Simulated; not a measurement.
# Ca6Ge2O2H, a composed functional: a self-consistent calculation at fixed positions

Program: an electronic-structure code (development build), plane waves with its own PAW datasets. The cell is a crystal's, with a point defect. It was generated, and needn't be a real material.

## Input

Lengths are in Å, energies in eV and positions fractional. Keys for the starting density, mixing and convergence are left out.

```yaml
crystal:
  lattice:
    - [-3.711963, 3.365133, 4.821878]
    - [3.677964, -3.519255, 4.906818]
    - [3.436265, 3.243557, -4.930859]
  atoms:
    - { symbol: Ca, position: [0.260501, 0.243883, 0.980887] }
    - { symbol: Ca, position: [0.742399, 0.764726, 0.019756] }
    - { symbol: Ca, position: [0.26289, 0.273737, 0.515437] }
    - { symbol: Ca, position: [0.212194, 0.713014, 0.992759] }
    - { symbol: Ca, position: [0.744024, 0.733915, 0.507443] }
    - { symbol: Ca, position: [0.754621, 0.251784, 0.980791] }
    - { symbol: Ge, position: [0.261444, 0.750603, 0.51275] }
    - { symbol: Ge, position: [0.74946, 0.271362, 0.508729] }
    - { symbol: O, position: [0.987679, 0.985219, 0.01092] }
    - { symbol: O, position: [0.535462, 0.500595, 0.018938] }
    - { symbol: H, position: [0.025885, 0.938117, 0.500253] }
kpoints:
  mp_grid: { grid: [4, 3, 4], shift: [0.5, 0.0, 0.0] }
magnetization:
  spin_polarized: false
scf:
  occupations: { method: fermi_dirac }
  lower_state_search: "off"
hamiltonian:
  pseudopotentials: { kind: paw }
  xc: { exchange: { slater: 0.89, rpw86: 0.11 }, correlation: pbe }
total_charge: -2
basis:
  ecutwfc: 420
```

## Result

- Free energy: -20064.7270 eV per cell, -1824.0661 eV per atom (its zero depends on the PAW datasets)
- Energy extrapolated to zero smearing: -20064.6515 eV per cell
- Valence electrons: 103
- k-points at the start of the run: 24
- Spin: not polarised

Electrons near each atom are the smooth valence density's integral over a sphere (radii in Å: Ca 1.40, Ge 1.40, O 0.95, H 0.66). The spheres may overlap, only waves up to 11 Å⁻¹ are summed, and the values aren't ionic charges.

| Atom | Electrons |
|---|---|
| Ca 1 | 8.61 |
| Ca 2 | 8.69 |
| Ca 3 | 8.64 |
| Ca 4 | 8.58 |
| Ca 5 | 8.67 |
| Ca 6 | 8.58 |
| Ge 7 | 12.83 |
| Ge 8 | 12.83 |
| O 9 | 5.58 |
| O 10 | 5.62 |
| H 11 | 0.60 |

Long-wave Fourier components of the smooth valence density, as its integral over the cell times exp(-iG·r), in electrons:

| h k l | d, Å | Re | Im |
|---|---|---|---|
| 1 0 -1 | 5.757 | 0.17 | 1.65 |
| 0 1 0 | 5.708 | -3.79 | 0.83 |
| 0 1 -1 | 5.541 | -0.80 | -0.06 |
| 1 0 0 | 5.375 | 0.35 | 1.85 |
| 1 -1 0 | 5.035 | 2.76 | -2.16 |
| 1 1 -1 | 4.862 | 0.06 | 4.23 |
| 0 0 1 | 4.646 | 0.84 | 2.88 |
| 1 -1 -1 | 3.548 | 17.1 | 2.71 |
| 0 2 -1 | 3.531 | 17.5 | -0.89 |
| 2 0 -1 | 3.466 | 17.9 | -1.29 |
| 1 1 -2 | 3.409 | 18.3 | 2.13 |
| 1 1 0 | 3.312 | 17.7 | 1.30 |
| 1 -1 1 | 3.295 | 16.7 | -2.22 |
| 1 -2 0 | 3.077 | 5.01 | 0.11 |

This state isn't known to be the ground state.
